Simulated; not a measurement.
# O3TmCr, r2SCAN with spin-orbit coupling: a self-consistent calculation at fixed positions

Program: an electronic-structure code (development build), plane waves with its own PAW datasets. The cell is a known structure type with other elements put in, then strained and with its atoms displaced. It was generated, and needn't be a real material.

## Input

Lengths are in Å, energies in eV and positions fractional. Keys for the starting density, mixing and convergence are left out.

```yaml
crystal:
  lattice:
    - [3.860733, -0.021588, -0.016397]
    - [-0.021588, 3.891558, -0.010294]
    - [-0.016397, -0.010294, 3.867949]
  atoms:
    - { symbol: O, position: [0.510763, 0.48982, 0.01675] }
    - { symbol: O, position: [0.979602, 0.498465, 0.50355] }
    - { symbol: O, position: [0.502643, 0.991966, 0.503654] }
    - { symbol: Tm, position: [0.990709, 0.987996, 0.992679], spin: 2, spin_axis: [-0.00424, -0.00266, 0.99999] }
    - { symbol: Cr, position: [0.495012, 0.498255, 0.510509], spin: -3, spin_axis: [-0.00424, -0.00266, 0.99999] }
kpoints:
  mp_grid: { grid: [5, 5, 5], shift: [0.5, 0.5, 0.5] }
magnetization:
  noncollinear: true
  spin_orbit: true
scf:
  occupations: { method: fermi_dirac }
hamiltonian:
  pseudopotentials: { kind: paw_fr }
  xc: r2scan
basis:
  ecutwfc: 500
```

## Result

- Free energy: -17993.5790 eV per cell, -3598.7158 eV per atom (its zero depends on the PAW datasets)
- Energy extrapolated to zero smearing: -17993.5211 eV per cell
- Valence electrons: 55
- k-points at the start of the run: 125
- Spin: spinor wavefunctions
- Total spin moment of the cell: about (0.0, 0.0, -1.1) μB

Electrons near each atom are the smooth valence density's integral over a sphere (radii in Å: O 0.95, Tm 1.40, Cr 1.40). The spheres may overlap, only waves up to 11 Å⁻¹ are summed, and the values aren't ionic charges. The spin moments are the program's own, under a smooth weight round each atom that overlaps its neighbours', so an atom can show some of a neighbour's spin and they needn't add up to the total.

| Atom | Electrons | Spin moment (x, y, z), μB |
|---|---|---|
| O 1 | 5.75 | 0.00, 0.00, -0.27 |
| O 2 | 5.76 | 0.00, 0.00, -0.28 |
| O 3 | 5.75 | 0.00, 0.00, -0.27 |
| Tm 4 | 20.52 | -0.01, 0.00, 1.55 |
| Cr 5 | 14.46 | 0.01, 0.01, -2.31 |

Long-wave Fourier components of the smooth valence density, as its integral over the cell times exp(-iG·r), in electrons:

| h k l | d, Å | Re | Im |
|---|---|---|---|
| 0 1 0 | 3.891 | 1.88 | 1.11 |
| 0 0 1 | 3.868 | 1.89 | 1.21 |
| 1 0 0 | 3.860 | 1.86 | 1.80 |
| 1 -1 0 | 2.756 | 19.3 | -0.86 |
| 0 1 -1 | 2.751 | 19.3 | 0.20 |
| 1 0 -1 | 2.744 | 19.3 | 0.26 |
| 0 1 1 | 2.736 | 19.1 | 1.32 |
| 1 1 0 | 2.725 | 19.1 | 1.60 |
| 1 0 1 | 2.721 | 19.2 | 1.36 |
| 1 -1 -1 | 2.247 | 16.0 | -1.20 |
| 1 -1 1 | 2.242 | 15.9 | -0.10 |
| 1 1 -1 | 2.238 | 15.9 | 1.45 |
| 1 1 1 | 2.218 | 15.6 | 2.52 |
| 0 2 0 | 1.946 | 26.3 | 2.56 |

This state isn't known to be the ground state. An open f shell has many self-consistent states, and a run often ends in a higher one.
